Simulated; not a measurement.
# CNH5, r2SCAN: a self-consistent calculation at fixed positions

Program: an electronic-structure code (development build), plane waves with its own PAW datasets. The system is an isolated atom, molecule or cluster in a periodic box.

## Input

Lengths are in Å, energies in eV and positions fractional. Keys for the starting density, mixing and convergence are left out.

```yaml
crystal:
  lattice:
    - [11.17516, 0.0, 0.0]
    - [0.0, 10.333442, 0.0]
    - [0.0, 0.0, 10.474679]
  atoms:
    - { symbol: C, position: [0.429765487, 0.462332776, 0.504432033] }
    - { symbol: "N", position: [0.570832742, 0.449957615, 0.5028925] }
    - { symbol: H, position: [0.391539413, 0.423432545, 0.427095545] }
    - { symbol: H, position: [0.42259136, 0.576567455, 0.515080673] }
    - { symbol: H, position: [0.405298269, 0.432231704, 0.582276881] }
    - { symbol: H, position: [0.587627612, 0.482099886, 0.417723119] }
    - { symbol: H, position: [0.608460587, 0.496273643, 0.570782474] }
kpoints:
  mp_grid: { grid: [1, 1, 1], shift: [0.0, 0.0, 0.0] }
magnetization:
  spin_polarized: false
scf:
  occupations: { method: gaussian, width: 0.0752 }
  lower_state_search: "off"
hamiltonian:
  pseudopotentials: { kind: paw }
  xc: r2scan
basis:
  ecutwfc: 500
```

## Result

- Free energy: -715.7164 eV per cell, -102.2452 eV per atom (its zero depends on the PAW datasets)
- Energy extrapolated to zero smearing: -715.7164 eV per cell
- Valence electrons: 14
- k-points at the start of the run: 1
- Spin: not polarised

Electrons near each atom are the smooth valence density's integral over a sphere (radii in Å: C 1.06, N 1.02, H 0.66). The spheres may overlap, only waves up to 11 Å⁻¹ are summed, and the values aren't ionic charges.

| Atom | Electrons |
|---|---|
| C 1 | 4.71 |
| N 2 | 5.47 |
| H 3 | 1.00 |
| H 4 | 0.78 |
| H 5 | 1.15 |
| H 6 | 1.07 |
| H 7 | 1.09 |

Long-wave Fourier components of the smooth valence density, as its integral over the cell times exp(-iG·r), in electrons:

| h k l | d, Å | Re | Im |
|---|---|---|---|
| 1 0 0 | 11.175 | -11.8 | 0.02 |
| 0 0 1 | 10.475 | -13.1 | 0.28 |
| 0 1 0 | 10.333 | -12.7 | -3.04 |
| 1 0 1 | 7.642 | 11.2 | -0.30 |
| 1 0 -1 | 7.642 | 11.1 | 0.19 |
| 1 1 0 | 7.587 | 11.0 | 2.49 |
| 1 -1 0 | 7.587 | 10.6 | -2.64 |
| 0 1 1 | 7.356 | 11.9 | 2.57 |
| 0 1 -1 | 7.356 | 11.9 | 3.09 |
| 1 1 1 | 6.144 | -10.4 | -2.06 |
| 1 1 -1 | 6.144 | -10.3 | -2.53 |
| 1 -1 1 | 6.144 | -9.96 | 2.70 |
| 1 -1 -1 | 6.144 | -9.89 | 2.29 |
| 2 0 0 | 5.588 | 6.56 | -0.13 |

This state isn't known to be the ground state.
